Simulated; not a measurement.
# Ti2N2Br2, revPBE: a self-consistent calculation at fixed positions

Program: an electronic-structure code (development build), plane waves with its own PAW datasets. The cell is strained, with displaced atoms. It was generated, and needn't be a real material.

## Input

Lengths are in Å, energies in eV and positions fractional. Keys for the starting density, mixing and convergence are left out.

```yaml
crystal:
  lattice:
    - [3.83943, 0.003051, 0.000542]
    - [0.002602, 3.27033, 0.002707]
    - [0.00115, 0.006736, 8.153935]
  atoms:
    - { symbol: Ti, position: [0.978513, 0.512222, 0.078385], spin: 1, spin_axis: [0.12047, -0.99158, -0.04754] }
    - { symbol: Ti, position: [0.513567, 0.983096, 0.916966], spin: 1, spin_axis: [-0.39031, -0.79585, -0.4629] }
    - { symbol: "N", position: [0.98549, 0.989686, 0.936762] }
    - { symbol: "N", position: [0.496375, 0.489353, 0.029401] }
    - { symbol: Br, position: [0.985776, 0.997177, 0.316941] }
    - { symbol: Br, position: [0.526179, 0.527204, 0.663122] }
kpoints:
  mp_grid: { grid: [5, 6, 3], shift: [0.0, 0.5, 0.5] }
magnetization:
  noncollinear: true
  spin_orbit: false
scf:
  occupations: { method: fermi_dirac }
hamiltonian:
  pseudopotentials: { kind: paw }
  xc: revpbe
basis:
  ecutwfc: 420
```

## Result

- Free energy: -11358.2256 eV per cell, -1893.0376 eV per atom (its zero depends on the PAW datasets)
- Energy extrapolated to zero smearing: -11358.2244 eV per cell
- Valence electrons: 48
- k-points at the start of the run: 45
- Spin: spinor wavefunctions, with every site's spin moment under 0.01 μB

Electrons near each atom are the smooth valence density's integral over a sphere (radii in Å: Ti 1.40, N 1.02, Br 1.40). The spheres may overlap, only waves up to 11 Å⁻¹ are summed, and the values aren't ionic charges.

| Atom | Electrons |
|---|---|
| Ti 1 | 11.85 |
| Ti 2 | 12.30 |
| N 3 | 5.11 |
| N 4 | 5.20 |
| Br 5 | 6.16 |
| Br 6 | 6.12 |

Long-wave Fourier components of the smooth valence density, as the integral over the cell of the density times exp(-iG·r), in electrons:

| h k l | d, Å | Re | Im |
|---|---|---|---|
| 0 0 1 | 8.154 | 22.5 | 0.94 |
| 0 0 2 | 4.077 | 11.1 | 1.06 |
| 1 0 0 | 3.839 | -0.06 | 3.22 |
| 1 0 1 | 3.474 | 0.00 | -10.4 |
| 1 0 -1 | 3.473 | 0.40 | 13.2 |
| 0 1 0 | 3.270 | 0.02 | 2.07 |
| 0 1 1 | 3.037 | -0.66 | 4.71 |
| 0 1 -1 | 3.034 | 0.63 | -2.95 |
| 1 0 2 | 2.796 | -0.80 | -3.50 |
| 1 0 -2 | 2.795 | -1.20 | 4.75 |
| 0 0 3 | 2.718 | 9.27 | 2.22 |
| 0 1 2 | 2.553 | -1.57 | 17.5 |
| 0 1 -2 | 2.549 | -1.31 | -16.6 |
| 1 1 0 | 2.492 | -2.87 | -0.17 |

This state isn't known to be the ground state.
